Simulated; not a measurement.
# Ge4Cu2Fe4, r2SCANh: a self-consistent calculation at fixed positions

Program: an electronic-structure code (development build), plane waves with its own PAW datasets. The cell matches entry 1540756 of the Crystallography Open Database, at 0.988 times its volume per atom.

## Input

Lengths are in Å, energies in eV and positions fractional. Keys for the starting density, mixing and convergence are left out.

```yaml
crystal:
  lattice:
    - [4.958729, 0.0, 0.0]
    - [0.0, 3.954632, 0.0]
    - [0.0, 0.0, 6.750765]
  atoms:
    - { symbol: Ge, position: [0.25, 0.5, 0.803] }
    - { symbol: Ge, position: [0.75, 0.5, 0.197] }
    - { symbol: Cu, position: [0.0, 0.0, 0.0] }
    - { symbol: Cu, position: [0.5, 0.0, 0.0] }
    - { symbol: Fe, position: [0.25, 0.5, 0.154] }
    - { symbol: Fe, position: [0.75, 0.5, 0.846] }
    - { symbol: Fe, position: [0.0, 0.5, 0.5] }
    - { symbol: Fe, position: [0.5, 0.5, 0.5] }
    - { symbol: Ge, position: [0.25, 0.0, 0.374] }
    - { symbol: Ge, position: [0.75, 0.0, 0.626] }
kpoints:
  mp_grid: { grid: [2, 3, 2], shift: [0, 0, 0] }
magnetization:
  spin_polarized: false
scf:
  occupations: { method: gaussian, width: 0.2696 }
hamiltonian:
  pseudopotentials: { kind: paw }
  xc: r2scanh
basis:
  ecutwfc: 500
```

## Result

The hybrid ran on the mesh above. Its free energy and density were then corrected to a 4×5×3 mesh, by adding the change that an r2SCAN run showed between the two meshes.

- Free energy: -48406.2811 eV per cell, -4840.6281 eV per atom (its zero depends on the PAW datasets)
- Valence electrons: 158
- k-points at the start of the run: 8
- Spin: not polarised

Electrons near each atom are the smooth valence density's integral over a sphere (radii in Å: Ge 1.40, Cu 1.40, Fe 1.40). The spheres may overlap, only waves up to 11 Å⁻¹ are summed, and the values aren't ionic charges.

| Atom | Electrons |
|---|---|
| Ge 1 | 13.27 |
| Ge 2 | 13.27 |
| Cu 3 | 18.82 |
| Cu 4 | 18.82 |
| Fe 5 | 16.18 |
| Fe 6 | 16.18 |
| Fe 7 | 16.19 |
| Fe 8 | 16.19 |
| Ge 9 | 13.12 |
| Ge 10 | 13.12 |

Long-wave Fourier components of the smooth valence density, as its integral over the cell times exp(-iG·r), in electrons:

| h k l | d, Å | Re | Im |
|---|---|---|---|
| 0 0 1 | 6.751 | 13.3 | 0.00 |
| 1 0 1 | 3.996 | -16.5 | 0.00 |
| 1 0 -1 | 3.996 | 16.5 | 0.00 |
| 0 1 0 | 3.955 | -20.2 | 0.00 |
| 0 1 1 | 3.412 | 20.2 | 0.00 |
| 0 1 -1 | 3.412 | 20.2 | 0.00 |
| 0 0 2 | 3.375 | 30.0 | 0.00 |
| 1 1 1 | 2.811 | -12.6 | 0.00 |
| 1 1 -1 | 2.811 | 12.6 | 0.00 |
| 1 -1 1 | 2.811 | -12.6 | 0.00 |
| 1 -1 -1 | 2.811 | 12.6 | 0.00 |
| 1 0 2 | 2.790 | 9.24 | 0.00 |
| 1 0 -2 | 2.790 | -9.24 | 0.00 |
| 0 1 2 | 2.567 | 27.3 | 0.00 |

This state isn't known to be the ground state.
